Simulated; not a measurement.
# Tm2Mn2P2O2, PBE: a self-consistent calculation at fixed positions

Program: an electronic-structure code (development build), plane waves with its own PAW datasets. The cell is a known structure type with other elements put in, then strained and with its atoms displaced. It was generated, and needn't be a real material.

## Input

Lengths are in Å, energies in eV and positions fractional. Keys for the starting density, mixing and convergence are left out.

```yaml
crystal:
  lattice:
    - [3.772947, -0.0005, -2.7e-05]
    - [-0.0005, 3.772669, -9.7e-05]
    - [-5.9e-05, -0.00021, 8.206622]
  atoms:
    - { symbol: Tm, position: [0.283011, 0.230192, 0.653595] }
    - { symbol: Tm, position: [0.725959, 0.736961, 0.323271] }
    - { symbol: Mn, position: [0.791784, 0.289468, 0.966183] }
    - { symbol: Mn, position: [0.285854, 0.803412, 0.015084] }
    - { symbol: P, position: [0.347524, 0.259372, 0.184429] }
    - { symbol: P, position: [0.727602, 0.705771, 0.841809] }
    - { symbol: O, position: [0.720202, 0.272635, 0.459623] }
    - { symbol: O, position: [0.288513, 0.782246, 0.506244] }
kpoints:
  mp_grid: { grid: [5, 5, 3], shift: [0.5, 0.5, 0.0] }
magnetization:
  spin_polarized: false
scf:
  occupations: { method: fermi_dirac }
  lower_state_search: "off"
hamiltonian:
  pseudopotentials: { kind: paw }
  xc: pbe
basis:
  ecutwfc: 420
```

## Result

- Free energy: -36271.2721 eV per cell, -4533.9090 eV per atom (its zero depends on the PAW datasets)
- Energy extrapolated to zero smearing: -36270.8074 eV per cell
- Valence electrons: 98
- k-points at the start of the run: 38
- Spin: not polarised

Electrons near each atom are the smooth valence density's integral over a sphere (radii in Å: Tm 1.40, Mn 1.40, P 1.39, O 0.95). The spheres may overlap, only waves up to 11 Å⁻¹ are summed, and the values aren't ionic charges.

| Atom | Electrons |
|---|---|
| Tm 1 | 21.02 |
| Tm 2 | 21.18 |
| Mn 3 | 15.17 |
| Mn 4 | 14.90 |
| P 5 | 4.79 |
| P 6 | 5.49 |
| O 7 | 5.66 |
| O 8 | 5.67 |

Long-wave Fourier components of the smooth valence density, as its integral over the cell times exp(-iG·r), in electrons:

| h k l | d, Å | Re | Im |
|---|---|---|---|
| 0 0 1 | 8.207 | -1.18 | -1.53 |
| 0 0 2 | 4.103 | 12.2 | 2.87 |
| 1 0 0 | 3.773 | -10.0 | 0.61 |
| 0 1 0 | 3.773 | 1.11 | -0.34 |
| 1 0 -1 | 3.428 | -18.3 | 0.91 |
| 1 0 1 | 3.428 | 27.8 | 3.73 |
| 0 1 -1 | 3.428 | -27.2 | 0.32 |
| 0 1 1 | 3.428 | 26.5 | 3.95 |
| 1 0 -2 | 2.777 | 37.6 | -7.54 |
| 1 0 2 | 2.777 | -34.4 | -2.06 |
| 0 1 -2 | 2.777 | 21.7 | 2.63 |
| 0 1 2 | 2.777 | -18.4 | -7.54 |
| 0 0 3 | 2.736 | 36.2 | 7.88 |
| 1 -1 0 | 2.668 | 3.62 | -6.80 |

This state isn't known to be the ground state.
